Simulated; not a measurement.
# Ti10Sb4Tl2, a composed functional: a self-consistent calculation at fixed positions

Program: an electronic-structure code (development build), plane waves with its own PAW datasets. The cell is a known structure type with other elements put in, at an estimated volume. It was generated, and needn't be a real material.

## Input

Lengths are in Å, energies in eV and positions fractional. Keys for the starting density, mixing and convergence are left out.

```yaml
crystal:
  lattice:
    - [0.0, 0.0, 5.38676]
    - [5.395078, -5.395078, 2.69338]
    - [5.395078, 5.395078, -2.69338]
  atoms:
    - { symbol: Ti, position: [0.75, 0.5, 0.5] }
    - { symbol: Ti, position: [0.25, 0.5, 0.5] }
    - { symbol: Sb, position: [0.6608, 0.5, 0.8216] }
    - { symbol: Sb, position: [0.1608, 0.1784, 0.5] }
    - { symbol: Sb, position: [0.3392, 0.5, 0.1784] }
    - { symbol: Sb, position: [0.8392, 0.8216, 0.5] }
    - { symbol: Ti, position: [0.2204, 0.8541, 0.2949] }
    - { symbol: Ti, position: [0.0745, 0.7051, 0.8541] }
    - { symbol: Ti, position: [0.7796, 0.1459, 0.7051] }
    - { symbol: Ti, position: [0.9255, 0.2949, 0.1459] }
    - { symbol: Ti, position: [0.2796, 0.2949, 0.8541] }
    - { symbol: Ti, position: [0.4255, 0.8541, 0.7051] }
    - { symbol: Ti, position: [0.7204, 0.7051, 0.1459] }
    - { symbol: Ti, position: [0.5745, 0.1459, 0.2949] }
    - { symbol: Tl, position: [0.25, 0.0, 0.0] }
    - { symbol: Tl, position: [0.75, 0.0, 0.0] }
kpoints:
  mp_grid: { grid: [4, 3, 3], shift: [0.0, 0.5, 0.5] }
magnetization:
  spin_polarized: false
scf:
  occupations: { method: fermi_dirac }
  lower_state_search: "off"
hamiltonian:
  pseudopotentials: { kind: paw }
  xc:
    exchange: { pbe: { weight: 1.0, kappa: 0.476, mu: 0.2267 } }
    correlation: pbesol
basis:
  ecutwfc: 420
```

## Result

- Free energy: -73864.0959 eV per cell, -4616.5060 eV per atom (its zero depends on the PAW datasets)
- Energy extrapolated to zero smearing: -73863.8457 eV per cell
- Valence electrons: 206
- k-points at the start of the run: 14
- Spin: not polarised

Electrons near each atom are the smooth valence density's integral over a sphere (radii in Å: Ti 1.40, Sb 1.40, Tl 1.40). The spheres may overlap, only waves up to 11 Å⁻¹ are summed, and the values aren't ionic charges.

| Atom | Electrons |
|---|---|
| Ti 1 | 10.94 |
| Ti 2 | 10.94 |
| Sb 3 | 13.33 |
| Sb 4 | 13.33 |
| Sb 5 | 13.33 |
| Sb 6 | 13.33 |
| Ti 7 | 10.76 |
| Ti 8 | 10.76 |
| Ti 9 | 10.76 |
| Ti 10 | 10.76 |
| Ti 11 | 10.76 |
| Ti 12 | 10.76 |
| Ti 13 | 10.76 |
| Ti 14 | 10.76 |
| Tl 15 | 11.80 |
| Tl 16 | 11.80 |

Long-wave Fourier components of the smooth valence density, as its integral over the cell times exp(-iG·r), in electrons:

| h k l | d, Å | Re | Im |
|---|---|---|---|
| 0 0 1 | 7.630 | 0.39 | 0.00 |
| 0 1 0 | 7.630 | 0.39 | 0.00 |
| 0 1 1 | 5.395 | 5.97 | 0.00 |
| 0 1 -1 | 5.395 | 5.97 | 0.00 |
| 0 0 2 | 3.815 | 4.36 | 0.00 |
| 0 2 0 | 3.815 | 4.36 | 0.00 |
| 1 0 1 | 3.594 | -10.2 | 0.00 |
| 1 0 -2 | 3.594 | 10.2 | 0.00 |
| 1 1 1 | 3.594 | 10.2 | 0.00 |
| 1 1 -2 | 3.594 | -10.2 | 0.00 |
| 1 2 0 | 3.594 | -10.2 | 0.00 |
| 1 2 -1 | 3.594 | 10.2 | 0.00 |
| 1 -1 0 | 3.594 | 10.2 | 0.00 |
| 1 -1 -1 | 3.594 | -10.2 | 0.00 |

This state isn't known to be the ground state.
